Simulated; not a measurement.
# Cu4P4O12, PBE: a self-consistent calculation at fixed positions

Program: an electronic-structure code (development build), plane waves with its own PAW datasets. The cell is a known structure type with other elements put in, at an estimated volume. It was generated, and needn't be a real material.

## Input

Lengths are in Å, energies in eV and positions fractional. Keys for the starting density, mixing and convergence are left out.

```yaml
crystal:
  lattice:
    - [10.33630533, 0.0, 0.0]
    - [-2.58407583, 4.47575248, 0.0]
    - [0.0, -2.98383061, 5.64566282]
  atoms:
    - { symbol: Cu, position: [0.0, 0.0, 0.0] }
    - { symbol: Cu, position: [0.5, 0.0, 0.0] }
    - { symbol: Cu, position: [0.25, 0.0, 0.5] }
    - { symbol: Cu, position: [0.75, 0.0, 0.5] }
    - { symbol: P, position: [0.125, 0.5, 0.75] }
    - { symbol: P, position: [0.625, 0.5, 0.75] }
    - { symbol: P, position: [0.375, 0.5, 0.25] }
    - { symbol: P, position: [0.875, 0.5, 0.25] }
    - { symbol: O, position: [0.25975, 0.5, 0.75] }
    - { symbol: O, position: [0.75975, 0.5, 0.75] }
    - { symbol: O, position: [0.125, 0.7695, 0.75] }
    - { symbol: O, position: [0.625, 0.7695, 0.75] }
    - { symbol: O, position: [0.49025, 0.2305, 0.75] }
    - { symbol: O, position: [0.99025, 0.2305, 0.75] }
    - { symbol: O, position: [0.24025, 0.5, 0.25] }
    - { symbol: O, position: [0.74025, 0.5, 0.25] }
    - { symbol: O, position: [0.375, 0.2305, 0.25] }
    - { symbol: O, position: [0.875, 0.2305, 0.25] }
    - { symbol: O, position: [0.00975, 0.7695, 0.25] }
    - { symbol: O, position: [0.50975, 0.7695, 0.25] }
kpoints:
  mp_grid: { grid: [2, 5, 3], shift: [0.5, 0.0, 0.0] }
magnetization:
  spin_polarized: true
scf:
  occupations: { method: fermi_dirac }
hamiltonian:
  pseudopotentials: { kind: paw }
  xc: pbe
basis:
  ecutwfc: 420
```

## Result

- Free energy: -36322.3017 eV per cell, -1816.1151 eV per atom (its zero depends on the PAW datasets)
- Energy extrapolated to zero smearing: -36322.2605 eV per cell
- Valence electrons: 168
- k-points at the start of the run: 15
- Spin: collinear, with every site's spin moment under 0.01 μB

Electrons near each atom are the smooth valence density's integral over a sphere (radii in Å: Cu 1.40, P 1.39, O 0.95). The spheres may overlap, only waves up to 11 Å⁻¹ are summed, and the values aren't ionic charges.

| Atom | Electrons |
|---|---|
| Cu 1 | 18.01 |
| Cu 2 | 18.01 |
| Cu 3 | 18.01 |
| Cu 4 | 18.01 |
| P 5 | 10.74 |
| P 6 | 10.74 |
| P 7 | 10.74 |
| P 8 | 10.74 |
| O 9 | 5.99 |
| O 10 | 5.99 |
| O 11 | 5.99 |
| O 12 | 5.99 |
| O 13 | 5.99 |
| O 14 | 5.99 |
| O 15 | 5.99 |
| O 16 | 5.99 |
| O 17 | 5.99 |
| O 18 | 5.99 |
| O 19 | 5.99 |
| O 20 | 5.99 |

Long-wave Fourier components of the smooth valence density, as its integral over the cell times exp(-iG·r), in electrons:

| h k l | d, Å | Re | Im |
|---|---|---|---|
| 0 1 0 | 3.957 | 39.1 | 0.00 |
| 2 -1 1 | 3.957 | 39.1 | 0.00 |
| 2 0 -1 | 3.957 | 39.1 | 0.00 |
| 2 0 1 | 3.076 | 79.6 | 0.00 |
| 0 1 -2 | 3.076 | 79.6 | 0.00 |
| 2 -1 -1 | 3.076 | 79.6 | 0.00 |
| 0 0 2 | 2.823 | -1.16 | 0.00 |
| 2 -2 1 | 2.584 | 38.8 | 0.00 |
| 4 -1 0 | 2.584 | 38.8 | 0.00 |
| 2 1 -1 | 2.584 | 38.8 | 0.00 |
| 4 -1 1 | 2.350 | -32.8 | 0.00 |
| 2 1 0 | 2.350 | 32.8 | 0.00 |
| 2 -2 0 | 2.350 | -32.8 | 0.00 |
| 2 -2 2 | 2.350 | 32.8 | 0.00 |

This state isn't known to be the ground state.
